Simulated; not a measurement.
# V2Fe2, PBE: a self-consistent calculation at fixed positions

Program: an electronic-structure code (development build), plane waves with its own PAW datasets. The cell is strained, with displaced atoms. It was generated, and needn't be a real material.

## Input

Lengths are in Å, energies in eV and positions fractional. Keys for the starting density, mixing and convergence are left out.

```yaml
crystal:
  lattice:
    - [2.965669, -0.015143, -2.945591]
    - [0.000997, 2.971163, 0.01614]
    - [2.982087, 0.017137, 2.962009]
  atoms:
    - { symbol: V, position: [0.105073, 0.352771, 0.498092], spin: 2, spin_axis: [1.0, 0.0, 0.0] }
    - { symbol: V, position: [0.449744, 0.550445, 0.994831], spin: 2, spin_axis: [1.0, 0.0, 0.0] }
    - { symbol: Fe, position: [0.952212, 0.076062, 0.987747], spin: 4, spin_axis: [1.0, 0.0, 0.0] }
    - { symbol: Fe, position: [0.56335, 0.003178, 0.550008], spin: 4, spin_axis: [1.0, 0.0, 0.0] }
kpoints:
  mp_grid: { grid: [4, 6, 4], shift: [0.5, 0.5, 0.0] }
magnetization:
  noncollinear: true
  spin_orbit: false
  spin_spiral: { q: [0.166667, 0.0, 0.0] }
scf:
  occupations: { method: fermi_dirac }
hamiltonian:
  pseudopotentials: { kind: paw }
  xc: pbe
basis:
  ecutwfc: 420
```

## Result

- Free energy: -14785.0383 eV per cell, -3696.2596 eV per atom (its zero depends on the PAW datasets)
- Energy extrapolated to zero smearing: -14784.9483 eV per cell
- Valence electrons: 58
- k-points at the start of the run: 48
- Spin: spinor wavefunctions

Electrons near each atom are the smooth valence density's integral over a sphere (radii in Å: V 1.40, Fe 1.40). The spheres may overlap, only waves up to 11 Å⁻¹ are summed, and the values aren't ionic charges. The spin moments are the program's own, under a smooth weight round each atom that overlaps its neighbours', so an atom can show some of a neighbour's spin and they needn't add up to the total. Each is in the spiral's frame at its atom.

| Atom | Electrons | Spin moment (x, y, z), μB |
|---|---|---|
| V 1 | 12.61 | -0.22, -0.01, 0.00 |
| V 2 | 12.44 | -0.25, -0.03, 0.00 |
| Fe 3 | 16.02 | 0.80, -0.05, 0.00 |
| Fe 4 | 16.12 | 0.51, 0.08, 0.00 |

Long-wave Fourier components of the smooth valence density, as the integral over the cell of the density times exp(-iG·r), in electrons:

| h k l | d, Å | Re | Im |
|---|---|---|---|
| 0 0 1 | 4.203 | 0.60 | 5.38 |
| 1 0 0 | 4.180 | -1.19 | -0.29 |
| 1 0 1 | 2.974 | 4.89 | -1.07 |
| 0 1 0 | 2.971 | 8.70 | -9.60 |
| 1 0 -1 | 2.954 | 8.07 | 4.45 |
| 0 1 1 | 2.436 | -2.81 | 7.01 |
| 1 -1 0 | 2.430 | 3.58 | 21.8 |
| 0 1 -1 | 2.417 | -3.35 | -0.21 |
| 1 1 0 | 2.413 | 0.87 | 0.39 |
| 1 -1 -1 | 2.106 | 20.3 | 2.51 |
| 1 1 1 | 2.103 | 27.0 | -4.91 |
| 0 0 2 | 2.102 | 27.6 | -3.27 |
| 1 -1 1 | 2.101 | 17.1 | -1.25 |
| 2 0 0 | 2.090 | 19.5 | -3.53 |

This state isn't known to be the ground state.
